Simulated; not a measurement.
# Co4As4, PBE: a self-consistent calculation at fixed positions

Program: an electronic-structure code (development build), plane waves with its own PAW datasets. The cell is strained, with displaced atoms. It was generated, and needn't be a real material.

## Input

Lengths are in Å, energies in eV and positions fractional. Keys for the starting density, mixing and convergence are left out.

```yaml
crystal:
  lattice:
    - [5.100856, -0.051579, -0.085263]
    - [-0.057256, 5.653787, -0.122182]
    - [-0.05627, -0.072639, 3.403625]
  atoms:
    - { symbol: Co, position: [0.016171, 0.212737, 0.22669] }
    - { symbol: Co, position: [0.003691, 0.791955, 0.748355] }
    - { symbol: Co, position: [0.498854, 0.712808, 0.806662] }
    - { symbol: Co, position: [0.532418, 0.321588, 0.248923] }
    - { symbol: As, position: [0.174184, 0.597757, 0.274839] }
    - { symbol: As, position: [0.796763, 0.39631, 0.764063] }
    - { symbol: As, position: [0.255769, 0.123281, 0.808455] }
    - { symbol: As, position: [0.721539, 0.904513, 0.185983] }
kpoints:
  mp_grid: { grid: [4, 3, 5], shift: [0.0, 0.5, 0.5] }
magnetization:
  spin_polarized: false
scf:
  occupations: { method: fermi_dirac }
  lower_state_search: "off"
hamiltonian:
  pseudopotentials: { kind: paw }
  xc: pbe
basis:
  ecutwfc: 420
```

## Result

- Free energy: -39927.9660 eV per cell, -4990.9958 eV per atom (its zero depends on the PAW datasets)
- Energy extrapolated to zero smearing: -39927.8873 eV per cell
- Valence electrons: 128
- k-points at the start of the run: 31
- Spin: not polarised

Electrons near each atom are the smooth valence density's integral over a sphere (radii in Å: Co 1.39, As 1.40). The spheres may overlap, only waves up to 11 Å⁻¹ are summed, and the values aren't ionic charges.

| Atom | Electrons |
|---|---|
| Co 1 | 18.07 |
| Co 2 | 17.77 |
| Co 3 | 17.50 |
| Co 4 | 17.41 |
| As 5 | 14.72 |
| As 6 | 14.82 |
| As 7 | 14.94 |
| As 8 | 14.94 |

Long-wave Fourier components of the smooth valence density, as the integral over the cell of the density times exp(-iG·r), in electrons:

| h k l | d, Å | Re | Im |
|---|---|---|---|
| 0 1 0 | 5.649 | -3.63 | -1.14 |
| 1 0 0 | 5.098 | 7.03 | 1.75 |
| 1 -1 0 | 3.825 | 7.46 | 0.24 |
| 1 1 0 | 3.745 | 6.88 | -2.09 |
| 0 0 1 | 3.400 | 14.1 | -0.49 |
| 0 1 -1 | 2.970 | 29.4 | -1.83 |
| 1 0 -1 | 2.874 | -5.67 | 1.85 |
| 0 1 1 | 2.859 | -17.8 | 2.88 |
| 0 2 0 | 2.825 | -30.7 | 4.29 |
| 1 0 1 | 2.785 | -2.28 | 2.56 |
| 1 1 -1 | 2.587 | -29.7 | -6.54 |
| 2 0 0 | 2.549 | 15.1 | -12.2 |
| 1 -1 1 | 2.546 | 28.9 | 6.80 |
| 1 -1 -1 | 2.536 | -17.4 | 3.87 |

This state isn't known to be the ground state. Spin polarisation was switched off, and a magnetic state may lie much lower.
